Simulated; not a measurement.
# ZnO4C4H4, PBE: a self-consistent calculation at fixed positions

Program: an electronic-structure code (development build), plane waves with its own PAW datasets. The cell is strained, with displaced atoms. It was generated, and needn't be a real material.

## Input

Lengths are in Å, energies in eV and positions fractional. Keys for the starting density, mixing and convergence are left out.

```yaml
crystal:
  lattice:
    - [3.907037, 2.978222, 0.044043]
    - [3.907494, -2.978802, 0.044512]
    - [1.975985, 0.000312, -5.941268]
  atoms:
    - { symbol: Zn, position: [0.005017, 0.008341, 0.000104] }
    - { symbol: O, position: [0.799566, 0.210169, 0.746388] }
    - { symbol: O, position: [0.828882, 0.217612, 0.228958] }
    - { symbol: C, position: [0.39115, 0.414335, 0.585459] }
    - { symbol: C, position: [0.609597, 0.613845, 0.406216] }
    - { symbol: H, position: [0.224222, 0.532549, 0.677029] }
    - { symbol: H, position: [0.48033, 0.756872, 0.332657] }
    - { symbol: H, position: [0.314321, 0.302598, 0.49219] }
    - { symbol: H, position: [0.693851, 0.683759, 0.490692] }
    - { symbol: C, position: [0.544715, 0.195438, 0.752878] }
    - { symbol: C, position: [0.801757, 0.460544, 0.233945] }
    - { symbol: O, position: [0.42996, 0.013988, 0.891916] }
    - { symbol: O, position: [0.990971, 0.612247, 0.087043] }
kpoints:
  mp_grid: { grid: [4, 4, 3], shift: [0.5, 0.5, 0.0] }
magnetization:
  spin_polarized: false
scf:
  occupations: { method: fermi_dirac }
  lower_state_search: "off"
hamiltonian:
  pseudopotentials: { kind: paw }
  xc: pbe
basis:
  ecutwfc: 420
```

## Result

- Free energy: -6653.5387 eV per cell, -511.8107 eV per atom (its zero depends on the PAW datasets)
- Energy extrapolated to zero smearing: -6653.5387 eV per cell
- Valence electrons: 56
- k-points at the start of the run: 24
- Spin: not polarised

Electrons near each atom are the smooth valence density's integral over a sphere (radii in Å: Zn 1.40, O 0.95, C 1.06, H 0.66). The spheres may overlap, only waves up to 11 Å⁻¹ are summed, and the values aren't ionic charges.

| Atom | Electrons |
|---|---|
| Zn 1 | 11.84 |
| O 2 | 5.97 |
| O 3 | 6.14 |
| C 4 | 4.67 |
| C 5 | 4.98 |
| H 6 | 0.98 |
| H 7 | 1.12 |
| H 8 | 0.89 |
| H 9 | 1.13 |
| C 10 | 5.75 |
| C 11 | 5.67 |
| O 12 | 6.01 |
| O 13 | 5.85 |

Long-wave Fourier components of the smooth valence density, as its integral over the cell times exp(-iG·r), in electrons:

| h k l | d, Å | Re | Im |
|---|---|---|---|
| 0 0 1 | 5.963 | 12.3 | 0.50 |
| 0 1 0 | 4.651 | 5.16 | -9.99 |
| 1 0 0 | 4.650 | 6.53 | 10.3 |
| 1 0 1 | 4.062 | 21.1 | -9.60 |
| 0 1 1 | 4.062 | 21.5 | 8.92 |
| 1 1 0 | 3.722 | 10.3 | -1.35 |
| 1 1 1 | 3.705 | -5.28 | -0.08 |
| 0 1 -1 | 3.370 | 8.07 | -6.79 |
| 1 0 -1 | 3.369 | 9.23 | 7.43 |
| 0 0 2 | 2.982 | 1.22 | -0.97 |
| 1 -1 0 | 2.978 | -2.40 | -1.65 |
| 1 1 -1 | 2.797 | 8.11 | 0.49 |
| 1 1 2 | 2.776 | 5.19 | -0.85 |
| 1 0 2 | 2.760 | 5.88 | -19.2 |

This state isn't known to be the ground state.
